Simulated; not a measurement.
# Os4U2, r2SCANh: a self-consistent calculation at fixed positions

Program: an electronic-structure code (development build), plane waves with its own PAW datasets. The cell matches entry 1541227 of the Crystallography Open Database, at 1.050 times its volume per atom.

## Input

Lengths are in Å, energies in eV and positions fractional. Keys for the starting density, mixing and convergence are left out.

```yaml
crystal:
  lattice:
    - [0.0, 3.817964, 3.817964]
    - [3.817964, 0.0, 3.817964]
    - [3.817964, 3.817964, 0.0]
  atoms:
    - { symbol: Os, position: [0.625, 0.625, 0.625] }
    - { symbol: Os, position: [0.125, 0.625, 0.625] }
    - { symbol: Os, position: [0.625, 0.625, 0.125] }
    - { symbol: Os, position: [0.625, 0.125, 0.625] }
    - { symbol: U, position: [0.0, 0.0, 0.0] }
    - { symbol: U, position: [0.25, 0.25, 0.25] }
kpoints:
  mp_grid: { grid: [2, 2, 2], shift: [0, 0, 0] }
magnetization:
  spin_polarized: false
scf:
  occupations: { method: fermi_dirac }
hamiltonian:
  pseudopotentials: { kind: paw }
  xc: r2scanh
basis:
  ecutwfc: 500
```

## Result

The hybrid ran on the mesh above. Its free energy and density were then corrected to a 4×4×4 mesh, by adding the change that an r2SCAN run showed between the two meshes.

- Free energy: -73776.6171 eV per cell, -12296.1029 eV per atom (its zero depends on the PAW datasets)
- Valence electrons: 92
- k-points at the start of the run: 3
- Spin: not polarised

Electrons near each atom are the smooth valence density's integral over a sphere (radii in Å: Os 1.40, U 1.40). The spheres may overlap, only waves up to 11 Å⁻¹ are summed, and the values aren't ionic charges.

| Atom | Electrons |
|---|---|
| Os 1 | 14.98 |
| Os 2 | 14.98 |
| Os 3 | 14.98 |
| Os 4 | 14.98 |
| U 5 | 10.83 |
| U 6 | 10.83 |

Long-wave Fourier components of the smooth valence density, as the integral over the cell of the density times exp(-iG·r), in electrons:

| h k l | d, Å | Re | Im |
|---|---|---|---|
| 0 0 1 | 4.409 | -8.46 | 8.46 |
| 0 1 0 | 4.409 | -8.46 | 8.46 |
| 1 0 0 | 4.409 | -8.46 | 8.46 |
| 1 1 1 | 4.409 | -8.46 | -8.46 |
| 1 2 1 | 2.700 | 8.55 | 0.00 |
| 2 1 1 | 2.700 | 8.55 | 0.00 |
| 0 1 -1 | 2.700 | 8.55 | 0.00 |
| 1 0 -1 | 2.700 | 8.55 | 0.00 |
| 1 1 2 | 2.700 | 8.55 | 0.00 |
| 1 -1 0 | 2.700 | 8.55 | 0.00 |
| 0 1 2 | 2.302 | 12.1 | 12.1 |
| 0 2 1 | 2.302 | 12.1 | 12.1 |
| 1 0 2 | 2.302 | 12.1 | 12.1 |
| 1 1 -1 | 2.302 | 12.1 | -12.1 |

This state isn't known to be the ground state.
